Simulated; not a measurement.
# Rh4Ca4Sn4, r2SCAN: a self-consistent calculation at fixed positions

Program: an electronic-structure code (development build), plane waves with its own PAW datasets. The cell is a known structure type with other elements put in, then strained and with its atoms displaced. It was generated, and needn't be a real material.

## Input

Lengths are in Å, energies in eV and positions fractional. Keys for the starting density, mixing and convergence are left out.

```yaml
crystal:
  lattice:
    - [7.677253, -0.066174, -0.030366]
    - [-0.039233, 4.55177, 0.058782]
    - [-0.033766, 0.110249, 8.863319]
  atoms:
    - { symbol: Rh, position: [0.642403, 0.243912, 0.061247] }
    - { symbol: Rh, position: [0.853525, 0.768798, 0.553709] }
    - { symbol: Rh, position: [0.147689, 0.235797, 0.44] }
    - { symbol: Rh, position: [0.350357, 0.744947, 0.93714] }
    - { symbol: Ca, position: [0.517196, 0.244066, 0.680717] }
    - { symbol: Ca, position: [0.98408, 0.73763, 0.188046] }
    - { symbol: Ca, position: [0.019471, 0.250728, 0.82311] }
    - { symbol: Ca, position: [0.482931, 0.743092, 0.310695] }
    - { symbol: Sn, position: [0.255903, 0.238228, 0.114949] }
    - { symbol: Sn, position: [0.231191, 0.75321, 0.607319] }
    - { symbol: Sn, position: [0.76201, 0.250076, 0.384863] }
    - { symbol: Sn, position: [0.73368, 0.751964, 0.889876] }
kpoints:
  mp_grid: { grid: [3, 4, 2], shift: [0.0, 0.0, 0.5] }
magnetization:
  spin_polarized: false
scf:
  occupations: { method: gaussian, width: 0.2913 }
  lower_state_search: "off"
hamiltonian:
  pseudopotentials: { kind: paw }
  xc: r2scan
basis:
  ecutwfc: 500
```

## Result

- Free energy: -57107.9744 eV per cell, -4758.9979 eV per atom (its zero depends on the PAW datasets)
- Energy extrapolated to zero smearing: -57107.8278 eV per cell
- Valence electrons: 164
- k-points at the start of the run: 12
- Spin: not polarised

Electrons near each atom are the smooth valence density's integral over a sphere (radii in Å: Rh 1.40, Ca 1.40, Sn 1.40). The spheres may overlap, only waves up to 11 Å⁻¹ are summed, and the values aren't ionic charges.

| Atom | Electrons |
|---|---|
| Rh 1 | 15.97 |
| Rh 2 | 15.98 |
| Rh 3 | 16.00 |
| Rh 4 | 15.96 |
| Ca 5 | 8.35 |
| Ca 6 | 8.37 |
| Ca 7 | 8.36 |
| Ca 8 | 8.36 |
| Sn 9 | 12.26 |
| Sn 10 | 12.26 |
| Sn 11 | 12.26 |
| Sn 12 | 12.24 |

Long-wave Fourier components of the smooth valence density, as its integral over the cell times exp(-iG·r), in electrons:

| h k l | d, Å | Re | Im |
|---|---|---|---|
| 0 0 1 | 8.861 | -0.24 | -1.70 |
| 1 0 0 | 7.676 | 0.51 | -0.71 |
| 1 0 -1 | 5.823 | -24.2 | 0.37 |
| 1 0 1 | 5.781 | -23.1 | -0.56 |
| 0 1 0 | 4.550 | 3.47 | -0.03 |
| 0 0 2 | 4.431 | 27.7 | 1.24 |
| 0 1 1 | 4.090 | -22.5 | 0.03 |
| 0 1 -1 | 4.007 | 17.9 | -0.83 |
| 1 -1 0 | 3.944 | 1.10 | -0.09 |
| 1 1 0 | 3.885 | 0.93 | 0.49 |
| 1 0 -2 | 3.850 | 9.78 | -0.60 |
| 2 0 0 | 3.838 | -26.4 | -2.64 |
| 1 0 2 | 3.825 | -7.68 | 0.77 |
| 1 -1 -1 | 3.638 | -7.17 | 1.41 |

This state isn't known to be the ground state.
